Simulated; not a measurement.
# Mn2CoI2, a composed functional: a self-consistent calculation at fixed positions

Program: an electronic-structure code (development build), plane waves with its own PAW datasets. The cell is a stack of two films. It was generated, and needn't be a real material.

## Input

Lengths are in Å, energies in eV and positions fractional. Keys for the starting density, mixing and convergence are left out.

```yaml
crystal:
  lattice:
    - [3.376573, -0.007152, 0.01792]
    - [1.682092, 2.889063, -0.020685]
    - [0.06755, -0.129038, 12.599631]
  atoms:
    - { symbol: Mn, position: [0.858291, 0.659888, 0.0573] }
    - { symbol: Mn, position: [0.238404, 0.925806, 0.176386] }
    - { symbol: Co, position: [0.610382, 0.226663, 0.632481] }
    - { symbol: I, position: [0.926919, 0.565465, 0.812024] }
    - { symbol: I, position: [0.289494, 0.871035, 0.417469] }
kpoints:
  mp_grid: { grid: [6, 6, 2], shift: [0.5, 0.5, 0.0] }
magnetization:
  spin_polarized: false
scf:
  occupations: { method: gaussian, width: 0.255 }
  lower_state_search: "off"
hamiltonian:
  pseudopotentials: { kind: paw }
  xc: { exchange: r2scan, correlation: pbesol }
basis:
  ecutwfc: 500
```

## Result

- Free energy: -28017.4943 eV per cell, -5603.4989 eV per atom (its zero depends on the PAW datasets)
- Energy extrapolated to zero smearing: -28017.3189 eV per cell
- Valence electrons: 81
- k-points at the start of the run: 36
- Spin: not polarised

Electrons near each atom are the smooth valence density's integral over a sphere (radii in Å: Mn 1.40, Co 1.39, I 1.40). The spheres may overlap, only waves up to 11 Å⁻¹ are summed, and the values aren't ionic charges.

| Atom | Electrons |
|---|---|
| Mn 1 | 14.17 |
| Mn 2 | 14.17 |
| Co 3 | 15.88 |
| I 4 | 15.09 |
| I 5 | 15.06 |

Long-wave Fourier components of the smooth valence density, as its integral over the cell times exp(-iG·r), in electrons:

| h k l | d, Å | Re | Im |
|---|---|---|---|
| 0 0 1 | 12.597 | 0.99 | 1.10 |
| 0 0 2 | 6.299 | -2.43 | -12.3 |
| 0 0 3 | 4.199 | -6.81 | -17.9 |
| 0 0 4 | 3.149 | -19.5 | 0.74 |
| 1 0 0 | 2.921 | 4.01 | 0.50 |
| 1 1 0 | 2.911 | -3.01 | -5.79 |
| 0 1 0 | 2.892 | 3.20 | 11.9 |
| 1 0 1 | 2.858 | -2.64 | 6.55 |
| 1 1 -1 | 2.837 | -0.73 | 4.77 |
| 1 1 1 | 2.835 | -37.8 | -10.7 |
| 1 0 -1 | 2.834 | 38.2 | 7.90 |
| 0 1 -1 | 2.832 | -27.1 | 29.5 |
| 0 1 1 | 2.806 | 4.66 | -2.59 |
| 1 0 2 | 2.670 | 7.59 | 11.5 |

This state isn't known to be the ground state.
